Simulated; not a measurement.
# GdSi6, PBE: a self-consistent calculation at fixed positions

Program: an electronic-structure code (development build), plane waves with its own PAW datasets. The cell is a known structure type with other elements put in, then strained and with its atoms displaced. It was generated, and needn't be a real material.

## Input

Lengths are in Å, energies in eV and positions fractional. Keys for the starting density, mixing and convergence are left out.

```yaml
crystal:
  lattice:
    - [5.071063, 0.106129, -0.111566]
    - [0.106129, 5.036841, -0.055266]
    - [-0.111566, -0.055266, 5.054837]
  atoms:
    - { symbol: Gd, position: [0.514492, 0.552515, 0.482124] }
    - { symbol: Si, position: [0.288797, 0.957067, 0.999829] }
    - { symbol: Si, position: [0.986034, 0.313325, 0.914808] }
    - { symbol: Si, position: [0.697059, 0.986233, 0.97402] }
    - { symbol: Si, position: [0.021014, 0.728041, 0.982615] }
    - { symbol: Si, position: [0.981414, 0.975363, 0.312002] }
    - { symbol: Si, position: [0.002005, 0.974408, 0.712727] }
kpoints:
  mp_grid: { grid: [4, 4, 4], shift: [0.5, 0.5, 0.0] }
magnetization:
  spin_polarized: false
scf:
  occupations: { method: fermi_dirac }
  lower_state_search: "off"
hamiltonian:
  pseudopotentials: { kind: paw }
  xc: pbe
basis:
  ecutwfc: 420
```

## Result

- Free energy: -13125.7018 eV per cell, -1875.1003 eV per atom (its zero depends on the PAW datasets)
- Energy extrapolated to zero smearing: -13125.2245 eV per cell
- Valence electrons: 42
- k-points at the start of the run: 32
- Spin: not polarised

Electrons near each atom are the smooth valence density's integral over a sphere (radii in Å: Gd 1.40, Si 1.40). The spheres may overlap, only waves up to 11 Å⁻¹ are summed, and the values aren't ionic charges.

| Atom | Electrons |
|---|---|
| Gd 1 | 15.74 |
| Si 2 | 4.83 |
| Si 3 | 4.18 |
| Si 4 | 4.55 |
| Si 5 | 5.38 |
| Si 6 | 4.30 |
| Si 7 | 5.32 |

Long-wave Fourier components of the smooth valence density, as its integral over the cell times exp(-iG·r), in electrons:

| h k l | d, Å | Re | Im |
|---|---|---|---|
| 1 0 0 | 5.064 | -5.34 | 1.39 |
| 0 0 1 | 5.050 | -5.80 | 0.63 |
| 0 1 0 | 5.033 | -4.64 | 6.67 |
| 1 0 -1 | 3.656 | 13.2 | -3.86 |
| 1 1 0 | 3.646 | 13.4 | -4.32 |
| 0 1 -1 | 3.602 | 11.8 | -4.38 |
| 0 1 1 | 3.529 | 13.6 | -1.73 |
| 1 0 1 | 3.501 | 12.8 | 1.03 |
| 1 -1 0 | 3.498 | 12.4 | 2.44 |
| 1 1 -1 | 3.023 | -10.7 | 5.50 |
| 1 -1 -1 | 2.897 | -11.7 | -1.28 |
| 1 1 1 | 2.893 | -10.4 | 3.09 |
| 1 -1 1 | 2.855 | -11.6 | -3.82 |
| 2 0 0 | 2.532 | 10.5 | -1.69 |

This state isn't known to be the ground state.
